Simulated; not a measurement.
# Ag3In, PBE: a self-consistent calculation at fixed positions

Program: an electronic-structure code (development build), plane waves with its own PAW datasets. The cell is a known structure type with other elements put in, at an estimated volume. It was generated, and needn't be a real material.

## Input

Lengths are in Å, energies in eV and positions fractional. Keys for the starting density, mixing and convergence are left out.

```yaml
crystal:
  lattice:
    - [4.184954, 0.0, 0.0]
    - [0.0, 4.184954, 0.0]
    - [0.0, 0.0, 4.184954]
  atoms:
    - { symbol: Ag, position: [0.0, 0.5, 0.5] }
    - { symbol: Ag, position: [0.5, 0.0, 0.5] }
    - { symbol: Ag, position: [0.5, 0.5, 0.0] }
    - { symbol: In, position: [0.0, 0.0, 0.0] }
kpoints:
  mp_grid: { grid: [4, 4, 4], shift: [0.5, 0.5, 0.5] }
magnetization:
  spin_polarized: false
scf:
  occupations: { method: cold, width: 0.0289 }
  lower_state_search: "off"
hamiltonian:
  pseudopotentials: { kind: paw }
  xc: pbe
basis:
  ecutwfc: 420
```

## Result

- Free energy: -28369.6184 eV per cell, -7092.4046 eV per atom (its zero depends on the PAW datasets)
- Energy extrapolated to zero smearing: -28369.6172 eV per cell
- Valence electrons: 70
- k-points at the start of the run: 4
- Spin: not polarised

Electrons near each atom are the smooth valence density's integral over a sphere (radii in Å: Ag 1.40, In 1.40). The spheres may overlap, only waves up to 11 Å⁻¹ are summed, and the values aren't ionic charges.

| Atom | Electrons |
|---|---|
| Ag 1 | 18.08 |
| Ag 2 | 18.08 |
| Ag 3 | 18.08 |
| In 4 | 11.49 |

Long-wave Fourier components of the smooth valence density, as its integral over the cell times exp(-iG·r), in electrons:

| h k l | d, Å | Re | Im |
|---|---|---|---|
| 0 0 1 | 4.185 | -5.69 | 0.00 |
| 0 1 0 | 4.185 | -5.69 | 0.00 |
| 1 0 0 | 4.185 | -5.69 | 0.00 |
| 0 1 1 | 2.959 | -5.04 | 0.00 |
| 0 1 -1 | 2.959 | -5.04 | 0.00 |
| 1 0 1 | 2.959 | -5.04 | 0.00 |
| 1 0 -1 | 2.959 | -5.04 | 0.00 |
| 1 1 0 | 2.959 | -5.04 | 0.00 |
| 1 -1 0 | 2.959 | -5.04 | 0.00 |
| 1 1 1 | 2.416 | 37.3 | 0.00 |
| 1 1 -1 | 2.416 | 37.3 | 0.00 |
| 1 -1 1 | 2.416 | 37.3 | 0.00 |
| 1 -1 -1 | 2.416 | 37.3 | 0.00 |
| 0 0 2 | 2.092 | 31.6 | 0.00 |

This state isn't known to be the ground state.
